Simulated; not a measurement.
# Cr3Tl3Bi3, r2SCAN: a self-consistent calculation at fixed positions

Program: an electronic-structure code (development build), plane waves with its own PAW datasets. The cell is a known structure type with other elements put in, at an estimated volume. It was generated, and needn't be a real material.

## Input

Lengths are in Å, energies in eV and positions fractional. Keys for the starting density, mixing and convergence are left out.

```yaml
crystal:
  lattice:
    - [3.839697, 6.650548, 0.0]
    - [-3.839697, 6.650548, 0.0]
    - [0.0, 0.0, 4.699797]
  atoms:
    - { symbol: Cr, position: [0.7561, 0.2439, 0.5] }
    - { symbol: Cr, position: [0.2439, 0.0, 0.5] }
    - { symbol: Cr, position: [0.0, 0.7561, 0.5] }
    - { symbol: Tl, position: [0.0, 0.0, 0.0] }
    - { symbol: Tl, position: [0.6667, 0.6666, 0.5] }
    - { symbol: Tl, position: [0.3333, 0.3334, 0.5] }
    - { symbol: Bi, position: [0.42431, 0.57569, 0.0] }
    - { symbol: Bi, position: [0.57569, 0.0, 0.0] }
    - { symbol: Bi, position: [0.0, 0.42431, 0.0] }
kpoints:
  mp_grid: { grid: [3, 3, 4], shift: [0.0, 0.0, 0.0] }
magnetization:
  spin_polarized: false
scf:
  occupations: { method: fermi_dirac }
  lower_state_search: "off"
hamiltonian:
  pseudopotentials: { kind: paw }
  xc: r2scan
basis:
  ecutwfc: 500
```

## Result

- Free energy: -81744.8510 eV per cell, -9082.7612 eV per atom (its zero depends on the PAW datasets)
- Energy extrapolated to zero smearing: -81744.5335 eV per cell
- Valence electrons: 126
- k-points at the start of the run: 12
- Spin: not polarised

Electrons near each atom are the smooth valence density's integral over a sphere (radii in Å: Cr 1.40, Tl 1.40, Bi 1.40). The spheres may overlap, only waves up to 11 Å⁻¹ are summed, and the values aren't ionic charges.

| Atom | Electrons |
|---|---|
| Cr 1 | 12.77 |
| Cr 2 | 12.77 |
| Cr 3 | 12.77 |
| Tl 4 | 11.35 |
| Tl 5 | 11.36 |
| Tl 6 | 11.36 |
| Bi 7 | 12.73 |
| Bi 8 | 12.73 |
| Bi 9 | 12.73 |

Long-wave Fourier components of the smooth valence density, as its integral over the cell times exp(-iG·r), in electrons:

| h k l | d, Å | Re | Im |
|---|---|---|---|
| 0 1 0 | 6.651 | 3.68 | 0.00 |
| 1 1 0 | 6.651 | 3.69 | 0.00 |
| 1 0 0 | 6.651 | 3.69 | 0.00 |
| 0 0 1 | 4.700 | -11.1 | 0.00 |
| 1 2 0 | 3.840 | 4.32 | -3.50 |
| 1 -1 0 | 3.840 | 4.32 | -3.50 |
| 2 1 0 | 3.840 | 4.32 | 3.50 |
| 0 1 1 | 3.838 | -1.91 | 0.00 |
| 0 1 -1 | 3.838 | -1.91 | 0.00 |
| 1 1 1 | 3.838 | -1.92 | 0.00 |
| 1 1 -1 | 3.838 | -1.92 | 0.00 |
| 1 0 1 | 3.838 | -1.92 | 0.00 |
| 1 0 -1 | 3.838 | -1.92 | 0.00 |
| 0 2 0 | 3.325 | 9.09 | 0.00 |

This state isn't known to be the ground state.
